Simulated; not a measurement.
# CoDyS2, PBE: a self-consistent calculation at fixed positions

Program: an electronic-structure code (development build), plane waves with its own PAW datasets. The cell is a known structure type with other elements put in, then strained and with its atoms displaced. It was generated, and needn't be a real material.

## Input

Lengths are in Å, energies in eV and positions fractional. Keys for the starting density, mixing and convergence are left out.

```yaml
crystal:
  lattice:
    - [1.868211, 3.232189, 0.002746]
    - [-1.879805, 3.238883, 0.003028]
    - [-1.876451, 1.08789, 6.76638]
  atoms:
    - { symbol: Co, position: [0.028644, 0.944008, 0.009747] }
    - { symbol: Dy, position: [0.488678, 0.038751, 0.474916] }
    - { symbol: S, position: [0.36554, 0.437309, 0.70199] }
    - { symbol: S, position: [0.771232, 0.449142, 0.278282] }
kpoints:
  mp_grid: { grid: [6, 6, 3], shift: [0.5, 0.0, 0.0] }
magnetization:
  spin_polarized: true
scf:
  occupations: { method: fermi_dirac }
hamiltonian:
  pseudopotentials: { kind: paw }
  xc: pbe
basis:
  ecutwfc: 420
```

## Result

- Free energy: -17537.8676 eV per cell, -4384.4669 eV per atom (its zero depends on the PAW datasets)
- Energy extrapolated to zero smearing: -17537.7687 eV per cell
- Valence electrons: 49
- k-points at the start of the run: 54
- Spin: collinear
- Total spin moment of the cell: about 7.0 μB

Electrons near each atom are the smooth valence density's integral over a sphere (radii in Å: Co 1.39, Dy 1.40, S 1.32). The spheres may overlap, only waves up to 11 Å⁻¹ are summed, and the values aren't ionic charges. The spin moments are the program's own, from other spheres that don't overlap.

| Atom | Electrons | Spin moment, μB |
|---|---|---|
| Co 1 | 15.76 | 2.10 |
| Dy 2 | 18.18 | 4.69 |
| S 3 | 5.46 | 0.05 |
| S 4 | 5.54 | 0.05 |

Long-wave Fourier components of the smooth valence density, as its integral over the cell times exp(-iG·r), in electrons:

| h k l | d, Å | Re | Im |
|---|---|---|---|
| 0 0 1 | 6.765 | -4.28 | -3.88 |
| 0 0 2 | 3.383 | 20.5 | 1.89 |
| 0 1 1 | 3.208 | 0.74 | 5.52 |
| 1 0 0 | 3.198 | -2.05 | -2.53 |
| 1 1 0 | 3.194 | 1.28 | 4.37 |
| 0 1 0 | 3.093 | 19.1 | -0.73 |
| 1 0 -1 | 3.084 | 21.2 | -0.30 |
| 1 1 1 | 3.084 | 19.8 | 1.26 |
| 0 1 2 | 2.737 | 26.7 | 5.33 |
| 1 0 1 | 2.731 | 27.2 | -1.80 |
| 1 1 -1 | 2.726 | 26.5 | -1.53 |
| 0 1 -1 | 2.535 | 1.12 | 9.19 |
| 1 1 2 | 2.532 | 1.43 | -0.95 |
| 1 0 -2 | 2.530 | 3.00 | 0.60 |

This state isn't known to be the ground state. An open f shell has many self-consistent states, and a run often ends in a higher one.
